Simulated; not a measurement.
# P4V4Lu4, PBE: a self-consistent calculation at fixed positions

Program: an electronic-structure code (development build), plane waves with its own PAW datasets. The cell is a known structure type with other elements put in, then strained and with its atoms displaced. It was generated, and needn't be a real material.

## Input

Lengths are in Å, energies in eV and positions fractional. Keys for the starting density, mixing and convergence are left out.

```yaml
crystal:
  lattice:
    - [7.002048, -0.042685, -0.006325]
    - [-0.022875, 3.683387, 0.020528]
    - [-0.007577, 0.045884, 8.23104]
  atoms:
    - { symbol: P, position: [0.776847, 0.259611, 0.606047] }
    - { symbol: P, position: [0.745464, 0.763259, 0.104141] }
    - { symbol: P, position: [0.27274, 0.248582, 0.897088] }
    - { symbol: P, position: [0.217774, 0.750187, 0.399272] }
    - { symbol: V, position: [0.121698, 0.230178, 0.545693] }
    - { symbol: V, position: [0.38474, 0.756312, 0.030826] }
    - { symbol: V, position: [0.640572, 0.216115, 0.94159] }
    - { symbol: V, position: [0.871043, 0.763266, 0.467614] }
    - { symbol: Lu, position: [0.014366, 0.283386, 0.166638] }
    - { symbol: Lu, position: [0.461098, 0.722845, 0.646907] }
    - { symbol: Lu, position: [0.533466, 0.232144, 0.312675] }
    - { symbol: Lu, position: [0.950398, 0.762136, 0.831516] }
kpoints:
  mp_grid: { grid: [3, 5, 3], shift: [0.5, 0.5, 0.5] }
magnetization:
  spin_polarized: false
scf:
  occupations: { method: fermi_dirac }
  lower_state_search: "off"
hamiltonian:
  pseudopotentials: { kind: paw }
  xc: pbe
basis:
  ecutwfc: 420
```

## Result

- Free energy: -73611.2808 eV per cell, -6134.2734 eV per atom (its zero depends on the PAW datasets)
- Energy extrapolated to zero smearing: -73611.1491 eV per cell
- Valence electrons: 172
- k-points at the start of the run: 23
- Spin: not polarised

Electrons near each atom are the smooth valence density's integral over a sphere (radii in Å: P 1.39, V 1.40, Lu 1.40). The spheres may overlap, only waves up to 11 Å⁻¹ are summed, and the values aren't ionic charges.

| Atom | Electrons |
|---|---|
| P 1 | 4.98 |
| P 2 | 4.96 |
| P 3 | 4.83 |
| P 4 | 4.91 |
| V 5 | 12.50 |
| V 6 | 12.43 |
| V 7 | 12.39 |
| V 8 | 12.56 |
| Lu 9 | 22.98 |
| Lu 10 | 22.96 |
| Lu 11 | 22.91 |
| Lu 12 | 23.02 |

Long-wave Fourier components of the smooth valence density, as its integral over the cell times exp(-iG·r), in electrons:

| h k l | d, Å | Re | Im |
|---|---|---|---|
| 0 0 1 | 8.231 | -0.22 | 0.29 |
| 1 0 0 | 7.002 | 1.17 | 5.99 |
| 1 0 -1 | 5.338 | 10.1 | 2.50 |
| 1 0 1 | 5.329 | 10.6 | 5.69 |
| 0 0 2 | 4.115 | -1.97 | -3.91 |
| 0 1 0 | 3.683 | 0.90 | 0.50 |
| 1 0 -2 | 3.550 | 17.7 | -4.39 |
| 1 0 2 | 3.545 | -17.5 | -2.51 |
| 2 0 0 | 3.501 | 57.2 | 9.27 |
| 0 1 1 | 3.376 | -47.5 | -2.86 |
| 0 1 -1 | 3.348 | 48.3 | -4.34 |
| 1 -1 0 | 3.276 | -2.59 | 4.24 |
| 1 1 0 | 3.243 | -0.67 | 1.67 |
| 2 0 -1 | 3.224 | 17.3 | 7.84 |

This state isn't known to be the ground state.
